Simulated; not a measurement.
# K2In4S8, r2SCAN: a self-consistent calculation at fixed positions

Program: an electronic-structure code (development build), plane waves with its own PAW datasets. The cell is a known structure type with other elements put in, then strained and with its atoms displaced. It was generated, and needn't be a real material.

## Input

Lengths are in Å, energies in eV and positions fractional. Keys for the starting density, mixing and convergence are left out.

```yaml
crystal:
  lattice:
    - [0.070643, 5.399238, 5.259127]
    - [5.414811, 0.034377, 5.295393]
    - [5.455997, 5.47669, -0.006809]
  atoms:
    - { symbol: K, position: [0.010273, 0.000748, 0.987591] }
    - { symbol: K, position: [0.245369, 0.245613, 0.252723] }
    - { symbol: In, position: [0.628543, 0.621088, 0.630999] }
    - { symbol: In, position: [0.119591, 0.618897, 0.630891] }
    - { symbol: In, position: [0.622201, 0.62116, 0.127724] }
    - { symbol: In, position: [0.625555, 0.12223, 0.628761] }
    - { symbol: S, position: [0.381451, 0.388485, 0.398027] }
    - { symbol: S, position: [0.433787, 0.843361, 0.863557] }
    - { symbol: S, position: [0.399508, 0.388627, 0.831265] }
    - { symbol: S, position: [0.850046, 0.428687, 0.86087] }
    - { symbol: S, position: [0.823797, 0.400144, 0.387604] }
    - { symbol: S, position: [0.856581, 0.858201, 0.860848] }
    - { symbol: S, position: [0.405159, 0.820932, 0.37488] }
    - { symbol: S, position: [0.858535, 0.851066, 0.428121] }
kpoints:
  mp_grid: { grid: [3, 3, 3], shift: [0.5, 0.0, 0.0] }
magnetization:
  spin_polarized: false
scf:
  occupations: { method: fermi_dirac }
  lower_state_search: "off"
hamiltonian:
  pseudopotentials: { kind: paw }
  xc: r2scan
basis:
  ecutwfc: 500
```

## Result

- Free energy: -32785.0434 eV per cell, -2341.7888 eV per atom (its zero depends on the PAW datasets)
- Energy extrapolated to zero smearing: -32784.8494 eV per cell
- Valence electrons: 118
- k-points at the start of the run: 14
- Spin: not polarised

Electrons near each atom are the smooth valence density's integral over a sphere (radii in Å: K 1.40, In 1.40, S 1.32). The spheres may overlap, only waves up to 11 Å⁻¹ are summed, and the values aren't ionic charges.

| Atom | Electrons |
|---|---|
| K 1 | 8.07 |
| K 2 | 8.10 |
| In 3 | 11.66 |
| In 4 | 11.57 |
| In 5 | 11.67 |
| In 6 | 11.54 |
| S 7 | 5.45 |
| S 8 | 5.50 |
| S 9 | 5.46 |
| S 10 | 5.52 |
| S 11 | 5.45 |
| S 12 | 5.47 |
| S 13 | 5.44 |
| S 14 | 5.47 |

Long-wave Fourier components of the smooth valence density, as its integral over the cell times exp(-iG·r), in electrons:

| h k l | d, Å | Re | Im |
|---|---|---|---|
| 0 0 1 | 6.243 | -11.3 | 13.2 |
| 1 1 1 | 6.233 | -11.6 | -12.7 |
| 0 1 0 | 6.182 | -13.6 | 12.5 |
| 1 0 0 | 6.126 | -12.5 | 13.0 |
| 1 0 1 | 5.420 | -2.01 | 0.15 |
| 0 1 1 | 5.399 | 0.31 | 0.50 |
| 1 1 0 | 5.280 | -1.13 | -1.01 |
| 1 1 2 | 3.865 | 13.4 | 1.84 |
| 0 1 -1 | 3.798 | 13.3 | 0.62 |
| 1 -1 0 | 3.786 | 14.1 | -0.43 |
| 1 2 1 | 3.786 | 13.4 | 1.31 |
| 2 1 1 | 3.767 | 13.3 | -0.21 |
| 1 0 -1 | 3.764 | 13.3 | -1.06 |
| 1 0 2 | 3.284 | 16.5 | 15.2 |

This state isn't known to be the ground state.
